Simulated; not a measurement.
# Bi2Pt8, a composed functional: a self-consistent calculation at fixed positions

Program: an electronic-structure code (development build), plane waves with its own PAW datasets. The cell is disordered. It was generated, and needn't be a real material.

## Input

Lengths are in Å, energies in eV and positions fractional. Keys for the starting density, mixing and convergence are left out.

```yaml
crystal:
  lattice:
    - [6.378162, 0.719493, 0.219719]
    - [0.523823, 5.24715, -0.347703]
    - [1.310079, -0.00971, 5.806499]
  atoms:
    - { symbol: Bi, position: [0.046457, 0.707922, 0.740869] }
    - { symbol: Bi, position: [0.009841, 0.294939, 0.448409] }
    - { symbol: Pt, position: [0.378385, 0.45798, 0.983868] }
    - { symbol: Pt, position: [0.703559, 0.246121, 0.174991] }
    - { symbol: Pt, position: [0.308406, 0.825754, 0.334886] }
    - { symbol: Pt, position: [0.58238, 0.5793, 0.565861] }
    - { symbol: Pt, position: [0.599116, 0.870209, 0.937503] }
    - { symbol: Pt, position: [0.893424, 0.813987, 0.334174] }
    - { symbol: Pt, position: [0.167776, 0.069321, 0.996237] }
    - { symbol: Pt, position: [0.460853, 0.124201, 0.602796] }
kpoints:
  mp_grid: { grid: [3, 4, 3], shift: [0.0, 0.0, 0.5] }
magnetization:
  spin_polarized: false
scf:
  occupations: { method: fermi_dirac }
  lower_state_search: "off"
hamiltonian:
  pseudopotentials: { kind: paw }
  xc: { exchange: r2scan, correlation: pbesol }
basis:
  ecutwfc: 500
```

## Result

- Free energy: -125252.6083 eV per cell, -12525.2608 eV per atom (its zero depends on the PAW datasets)
- Energy extrapolated to zero smearing: -125252.4675 eV per cell
- Valence electrons: 174
- k-points at the start of the run: 19
- Spin: not polarised

Electrons near each atom are the smooth valence density's integral over a sphere (radii in Å: Bi 1.40, Pt 1.40). The spheres may overlap, only waves up to 11 Å⁻¹ are summed, and the values aren't ionic charges.

| Atom | Electrons |
|---|---|
| Bi 1 | 12.91 |
| Bi 2 | 12.94 |
| Pt 3 | 17.02 |
| Pt 4 | 16.97 |
| Pt 5 | 17.19 |
| Pt 6 | 17.14 |
| Pt 7 | 17.04 |
| Pt 8 | 17.05 |
| Pt 9 | 17.12 |
| Pt 10 | 17.04 |

Long-wave Fourier components of the smooth valence density, as its integral over the cell times exp(-iG·r), in electrons:

| h k l | d, Å | Re | Im |
|---|---|---|---|
| 1 0 0 | 6.055 | -18.9 | -5.60 |
| 0 0 1 | 5.731 | -2.20 | -8.88 |
| 0 1 0 | 5.143 | 13.7 | 9.49 |
| 1 0 1 | 4.860 | 1.28 | -22.7 |
| 1 1 0 | 4.447 | 5.62 | -1.34 |
| 0 1 -1 | 4.037 | 12.1 | 0.12 |
| 1 1 1 | 3.713 | -1.21 | -13.0 |
| 1 0 -1 | 3.698 | -14.0 | 4.09 |
| 0 1 1 | 3.648 | 4.04 | -15.8 |
| 1 -1 0 | 3.544 | 5.08 | -9.32 |
| 1 -1 1 | 3.376 | 12.9 | 21.9 |
| 1 1 -1 | 3.342 | 9.41 | 28.8 |
| 2 0 1 | 3.032 | -5.85 | 12.0 |
| 2 0 0 | 3.027 | 13.2 | -6.53 |

This state isn't known to be the ground state.
